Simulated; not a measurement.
# O7As2Mg2, PBE: a self-consistent calculation at fixed positions

Program: an electronic-structure code (development build), plane waves with its own PAW datasets. The cell matches entry 1528705 of the Crystallography Open Database, at 0.994 times its volume per atom.

## Input

Lengths are in Å, energies in eV and positions fractional. Keys for the starting density, mixing and convergence are left out.

```yaml
crystal:
  lattice:
    - [3.284964, 4.244409, 0.0]
    - [3.284964, -4.244409, 0.0]
    - [1.139669, 0.0, -4.612101]
  atoms:
    - { symbol: O, position: [0.395, 0.065, 0.292] }
    - { symbol: O, position: [0.935, 0.605, 0.708] }
    - { symbol: O, position: [0.605, 0.935, 0.708] }
    - { symbol: O, position: [0.065, 0.395, 0.292] }
    - { symbol: As, position: [0.23, 0.23, 0.108] }
    - { symbol: As, position: [0.77, 0.77, 0.892] }
    - { symbol: O, position: [0.406, 0.406, 0.761] }
    - { symbol: O, position: [0.594, 0.594, 0.239] }
    - { symbol: O, position: [0.0, 0.0, 0.0] }
    - { symbol: Mg, position: [0.303, 0.697, 0.5] }
    - { symbol: Mg, position: [0.697, 0.303, 0.5] }
kpoints:
  mp_grid: { grid: [4, 4, 4], shift: [0.5, 0.5, 0.5] }
magnetization:
  spin_polarized: false
scf:
  occupations: { method: fermi_dirac, width: 0.0111 }
  lower_state_search: "off"
hamiltonian:
  pseudopotentials: { kind: paw }
  xc: pbe
basis:
  ecutwfc: 420
```

## Result

- Free energy: -17534.4127 eV per cell, -1594.0375 eV per atom (its zero depends on the PAW datasets)
- Energy extrapolated to zero smearing: -17534.4127 eV per cell
- Valence electrons: 92
- k-points at the start of the run: 20
- Spin: not polarised

Electrons near each atom are the smooth valence density's integral over a sphere (radii in Å: O 0.95, As 1.40, Mg 1.40). The spheres may overlap, only waves up to 11 Å⁻¹ are summed, and the values aren't ionic charges.

| Atom | Electrons |
|---|---|
| O 1 | 5.86 |
| O 2 | 5.86 |
| O 3 | 5.86 |
| O 4 | 5.86 |
| As 5 | 16.72 |
| As 6 | 16.72 |
| O 7 | 5.77 |
| O 8 | 5.77 |
| O 9 | 5.95 |
| Mg 10 | 9.59 |
| Mg 11 | 9.59 |

Long-wave Fourier components of the smooth valence density, as its integral over the cell times exp(-iG·r), in electrons:

| h k l | d, Å | Re | Im |
|---|---|---|---|
| 0 1 0 | 5.099 | -4.73 | 0.00 |
| 1 0 0 | 5.099 | -4.73 | 0.00 |
| 0 0 1 | 4.612 | 2.69 | 0.00 |
| 1 -1 0 | 4.244 | 16.2 | 0.00 |
| 0 1 1 | 3.803 | -6.69 | 0.00 |
| 1 0 1 | 3.803 | -6.69 | 0.00 |
| 1 1 0 | 3.189 | -15.1 | 0.00 |
| 0 1 -1 | 3.135 | 26.8 | 0.00 |
| 1 0 -1 | 3.135 | 26.8 | 0.00 |
| 1 -1 1 | 3.123 | 34.4 | 0.00 |
| 1 -1 -1 | 3.123 | 34.4 | 0.00 |
| 1 1 1 | 2.978 | -35.2 | 0.00 |
| 1 -2 0 | 2.587 | 8.67 | 0.00 |
| 2 -1 0 | 2.587 | 8.67 | 0.00 |

This state isn't known to be the ground state.
